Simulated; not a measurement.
# Pt3Lu2, r2SCAN: a self-consistent calculation at fixed positions

Program: an electronic-structure code (development build), plane waves with its own PAW datasets. The cell is a known structure type with other elements put in, at an estimated volume. It was generated, and needn't be a real material.

## Input

Lengths are in Å, energies in eV and positions fractional. Keys for the starting density, mixing and convergence are left out.

```yaml
crystal:
  lattice:
    - [2.081938, 3.606021, 0.0]
    - [-2.081938, 3.606021, 0.0]
    - [0.0, 0.0, 6.420318]
  atoms:
    - { symbol: Pt, position: [0.0, 0.0, 0.0] }
    - { symbol: Pt, position: [0.3333, 0.3334, 0.6488] }
    - { symbol: Pt, position: [0.6667, 0.6666, 0.3512] }
    - { symbol: Lu, position: [0.3333, 0.3334, 0.2422] }
    - { symbol: Lu, position: [0.6667, 0.6666, 0.7578] }
kpoints:
  mp_grid: { grid: [5, 5, 3], shift: [0.0, 0.0, 0.0] }
magnetization:
  spin_polarized: false
scf:
  occupations: { method: fermi_dirac, width: 0.0234 }
  lower_state_search: "off"
hamiltonian:
  pseudopotentials: { kind: paw }
  xc: r2scan
basis:
  ecutwfc: 500
```

## Result

- Free energy: -67100.5928 eV per cell, -13420.1186 eV per atom (its zero depends on the PAW datasets)
- Energy extrapolated to zero smearing: -67100.5890 eV per cell
- Valence electrons: 104
- k-points at the start of the run: 24
- Spin: not polarised

Electrons near each atom are the smooth valence density's integral over a sphere (radii in Å: Pt 1.40, Lu 1.40). The spheres may overlap, only waves up to 11 Å⁻¹ are summed, and the values aren't ionic charges.

| Atom | Electrons |
|---|---|
| Pt 1 | 17.08 |
| Pt 2 | 17.36 |
| Pt 3 | 17.36 |
| Lu 4 | 23.42 |
| Lu 5 | 23.42 |

Long-wave Fourier components of the smooth valence density, as its integral over the cell times exp(-iG·r), in electrons:

| h k l | d, Å | Re | Im |
|---|---|---|---|
| 0 0 1 | 6.420 | -0.81 | 0.00 |
| 0 1 0 | 3.606 | -18.9 | 0.00 |
| 1 1 0 | 3.606 | -18.9 | 0.00 |
| 1 0 0 | 3.606 | -18.9 | 0.00 |
| 0 0 2 | 3.210 | -30.9 | 0.00 |
| 0 1 1 | 3.144 | 2.61 | 0.00 |
| 0 1 -1 | 3.144 | 32.0 | 0.00 |
| 1 1 1 | 3.144 | 32.0 | 0.00 |
| 1 1 -1 | 3.144 | 2.60 | 0.00 |
| 1 0 1 | 3.144 | 2.60 | 0.00 |
| 1 0 -1 | 3.144 | 32.0 | 0.00 |
| 0 1 2 | 2.398 | 9.23 | 0.00 |
| 0 1 -2 | 2.398 | 42.3 | 0.00 |
| 1 1 2 | 2.398 | 42.2 | 0.00 |

This state isn't known to be the ground state.
